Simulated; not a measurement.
# Sb2NdNi2, PBE: a self-consistent calculation at fixed positions

Program: an electronic-structure code (development build), plane waves with its own PAW datasets. The cell matches entry 1538980 of the Crystallography Open Database, at 1.019 times its volume per atom.

## Input

Lengths are in Å, energies in eV and positions fractional. Keys for the starting density, mixing and convergence are left out.

```yaml
crystal:
  lattice:
    - [-2.16110945, 2.16110945, 4.98388571]
    - [2.16110945, -2.16110945, 4.98388571]
    - [2.16110945, 2.16110945, -4.98388571]
  atoms:
    - { symbol: Sb, position: [0.375, 0.375, 0.0] }
    - { symbol: Sb, position: [0.625, 0.625, 0.0] }
    - { symbol: Nd, position: [0.0, 0.0, 0.0], spin: 3, spin_axis: [0.1912, 0.9794, -0.065] }
    - { symbol: Ni, position: [0.75, 0.25, 0.5], spin: 2, spin_axis: [-0.99896, -0.01069, 0.04443] }
    - { symbol: Ni, position: [0.25, 0.75, 0.5], spin: 2, spin_axis: [0.41258, -0.45025, 0.79186] }
kpoints:
  mp_grid: { grid: [5, 5, 6], shift: [0.5, 0.5, 0.5] }
magnetization:
  noncollinear: true
  spin_orbit: false
scf:
  occupations: { method: fermi_dirac, width: 0.0254 }
hamiltonian:
  pseudopotentials: { kind: paw }
  xc: pbe
basis:
  ecutwfc: 420
```

## Result

- Free energy: -31981.4942 eV per cell, -6396.2988 eV per atom (its zero depends on the PAW datasets)
- Energy extrapolated to zero smearing: -31981.4893 eV per cell
- Valence electrons: 80
- k-points at the start of the run: 75
- Spin: spinor wavefunctions
- Total spin moment of the cell: about (0.5, 3.3, 0.0) μB

Electrons near each atom are the smooth valence density's integral over a sphere (radii in Å: Sb 1.40, Nd 1.40, Ni 1.38). The spheres may overlap, only waves up to 11 Å⁻¹ are summed, and the values aren't ionic charges. The spin moments are the program's own, under a smooth weight round each atom that overlaps its neighbours', so an atom can show some of a neighbour's spin and they needn't add up to the total.

| Atom | Electrons | Spin moment (x, y, z), μB |
|---|---|---|
| Sb 1 | 13.59 | 0.00, -0.01, 0.00 |
| Sb 2 | 13.59 | 0.00, -0.01, 0.00 |
| Nd 3 | 11.62 | 0.45, 3.01, 0.02 |
| Ni 4 | 17.89 | 0.00, -0.02, 0.00 |
| Ni 5 | 17.89 | 0.00, -0.02, 0.00 |

Long-wave Fourier components of the smooth valence density, as its integral over the cell times exp(-iG·r), in electrons:

| h k l | d, Å | Re | Im |
|---|---|---|---|
| 1 1 -1 | 4.984 | -22.1 | 0.00 |
| 0 1 0 | 3.966 | -6.49 | 0.00 |
| 0 1 -1 | 3.966 | -6.49 | 0.00 |
| 1 0 0 | 3.966 | -6.49 | 0.00 |
| 1 0 -1 | 3.966 | -6.49 | 0.00 |
| 0 0 1 | 3.056 | -2.87 | 0.00 |
| 1 -1 0 | 3.056 | -2.88 | 0.00 |
| 1 2 -2 | 2.634 | 16.6 | 0.00 |
| 1 2 -1 | 2.634 | 16.7 | 0.00 |
| 2 1 -2 | 2.634 | 16.6 | 0.00 |
| 2 1 -1 | 2.634 | 16.7 | 0.00 |
| 0 2 -1 | 2.605 | 30.7 | 0.00 |
| 1 1 0 | 2.605 | 30.7 | 0.00 |
| 1 1 -2 | 2.605 | 30.7 | 0.00 |

This state isn't known to be the ground state. An open f shell has many self-consistent states, and a run often ends in a higher one.
